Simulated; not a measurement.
# Ni2F4, PBE0: a self-consistent calculation at fixed positions

Program: an electronic-structure code (development build), plane waves with its own PAW datasets. The cell is a known structure type with other elements put in, at an estimated volume. It was generated, and needn't be a real material.

## Input

Lengths are in Å, energies in eV and positions fractional. Keys for the starting density, mixing and convergence are left out.

```yaml
crystal:
  lattice:
    - [4.61421204, 0.0, 0.0]
    - [0.0, 4.61421204, 0.0]
    - [0.0, 0.0, 3.25309591]
  atoms:
    - { symbol: Ni, position: [0.0, 0.0, 0.0], spin: 2.0 }
    - { symbol: Ni, position: [0.5, 0.5, 0.5], spin: -2.0 }
    - { symbol: F, position: [0.301, 0.301, 0.0], spin: 0.0 }
    - { symbol: F, position: [0.199, 0.801, 0.5], spin: 0.0 }
    - { symbol: F, position: [0.699, 0.699, 0.0], spin: 0.0 }
    - { symbol: F, position: [0.801, 0.199, 0.5], spin: 0.0 }
kpoints:
  mp_grid: { grid: [4, 4, 6], shift: [0, 0, 0] }
magnetization:
  spin_polarized: true
scf:
  occupations: { method: fermi_dirac }
hamiltonian:
  pseudopotentials: { kind: paw }
  xc: pbe0
basis:
  ecutwfc: 420
```

## Result

- Free energy: -14911.8417 eV per cell, -2485.3069 eV per atom (its zero depends on the PAW datasets)
- Energy extrapolated to zero smearing: -14911.8417 eV per cell
- Valence electrons: 64
- k-points at the start of the run: 28
- Spin: collinear
- Total spin moment of the cell: about 0.0 μB

Electrons near each atom are the smooth valence density's integral over a sphere (radii in Å: Ni 1.38, F 0.96). The spheres may overlap, only waves up to 11 Å⁻¹ are summed, and the values aren't ionic charges. The spin moments are the program's own, from other spheres that don't overlap.

| Atom | Electrons | Spin moment, μB |
|---|---|---|
| Ni 1 | 17.35 | 1.75 |
| Ni 2 | 17.35 | -1.75 |
| F 3 | 6.77 | -0.03 |
| F 4 | 6.77 | 0.03 |
| F 5 | 6.77 | -0.03 |
| F 6 | 6.77 | 0.03 |

Long-wave Fourier components of the smooth valence density, as its integral over the cell times exp(-iG·r), in electrons:

| h k l | d, Å | Re | Im |
|---|---|---|---|
| 1 1 0 | 3.263 | 29.9 | 0.00 |
| 1 -1 0 | 3.263 | 29.9 | 0.00 |
| 0 1 1 | 2.659 | 18.8 | 0.00 |
| 0 1 -1 | 2.659 | 18.8 | 0.00 |
| 1 0 1 | 2.659 | 18.8 | 0.00 |
| 1 0 -1 | 2.659 | 18.8 | 0.00 |
| 0 2 0 | 2.307 | 8.59 | 0.00 |
| 2 0 0 | 2.307 | 8.59 | 0.00 |
| 1 1 1 | 2.304 | -16.6 | 0.00 |
| 1 1 -1 | 2.304 | -16.6 | 0.00 |
| 1 -1 1 | 2.304 | 16.6 | 0.00 |
| 1 -1 -1 | 2.304 | 16.6 | 0.00 |
| 1 2 0 | 2.063 | 9.38 | 0.00 |
| 1 -2 0 | 2.063 | -9.38 | 0.00 |

This state isn't known to be the ground state.
